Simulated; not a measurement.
# Ti4Os4, PBE: a self-consistent calculation at fixed positions

Program: an electronic-structure code (development build), plane waves with its own PAW datasets. The cell is strained, with displaced atoms. It was generated, and needn't be a real material.

## Input

Lengths are in Å, energies in eV and positions fractional. Keys for the starting density, mixing and convergence are left out.

```yaml
crystal:
  lattice:
    - [2.916014, -0.085459, -3.101692]
    - [-0.043536, 6.014095, 0.127382]
    - [3.0298, 0.041923, 3.215477]
  atoms:
    - { symbol: Ti, position: [0.001155, 0.241052, 0.479832] }
    - { symbol: Ti, position: [0.014183, 0.734347, 0.510423] }
    - { symbol: Ti, position: [0.515335, 0.249737, 0.997565] }
    - { symbol: Ti, position: [0.50986, 0.723521, 0.980004] }
    - { symbol: Os, position: [0.9926, 0.991203, 0.014716] }
    - { symbol: Os, position: [0.014829, 0.48951, 0.00783] }
    - { symbol: Os, position: [0.468244, 0.006531, 0.486936] }
    - { symbol: Os, position: [0.482429, 0.460754, 0.508471] }
kpoints:
  mp_grid: { grid: [4, 3, 4], shift: [0.5, 0.5, 0.0] }
magnetization:
  spin_polarized: false
scf:
  occupations: { method: fermi_dirac }
  lower_state_search: "off"
hamiltonian:
  pseudopotentials: { kind: paw }
  xc: pbe
basis:
  ecutwfc: 420
```

## Result

- Free energy: -55540.5586 eV per cell, -6942.5698 eV per atom (its zero depends on the PAW datasets)
- Energy extrapolated to zero smearing: -55540.5167 eV per cell
- Valence electrons: 112
- k-points at the start of the run: 24
- Spin: not polarised

Electrons near each atom are the smooth valence density's integral over a sphere (radii in Å: Ti 1.40, Os 1.40). The spheres may overlap, only waves up to 11 Å⁻¹ are summed, and the values aren't ionic charges.

| Atom | Electrons |
|---|---|
| Ti 1 | 11.72 |
| Ti 2 | 11.40 |
| Ti 3 | 11.64 |
| Ti 4 | 11.41 |
| Os 5 | 15.04 |
| Os 6 | 15.17 |
| Os 7 | 15.10 |
| Os 8 | 15.22 |

Long-wave Fourier components of the smooth valence density, as its integral over the cell times exp(-iG·r), in electrons:

| h k l | d, Å | Re | Im |
|---|---|---|---|
| 0 1 0 | 6.010 | -1.70 | -4.27 |
| 0 0 1 | 4.409 | 0.01 | -1.34 |
| 1 0 0 | 4.247 | 0.27 | -3.69 |
| 0 1 1 | 3.585 | -3.72 | 0.55 |
| 1 -1 0 | 3.534 | 0.40 | -2.42 |
| 0 1 -1 | 3.526 | 1.05 | 4.87 |
| 1 1 0 | 3.406 | 1.36 | 3.32 |
| 1 0 -1 | 3.155 | 7.80 | 7.17 |
| 0 2 0 | 3.005 | 6.41 | 1.10 |
| 1 0 1 | 2.971 | 6.67 | 1.74 |
| 1 -1 -1 | 2.843 | 1.06 | 3.39 |
| 1 1 -1 | 2.747 | 2.13 | -1.24 |
| 1 -1 1 | 2.680 | 2.04 | 4.68 |
| 1 1 1 | 2.647 | 0.63 | 0.33 |

This state isn't known to be the ground state.
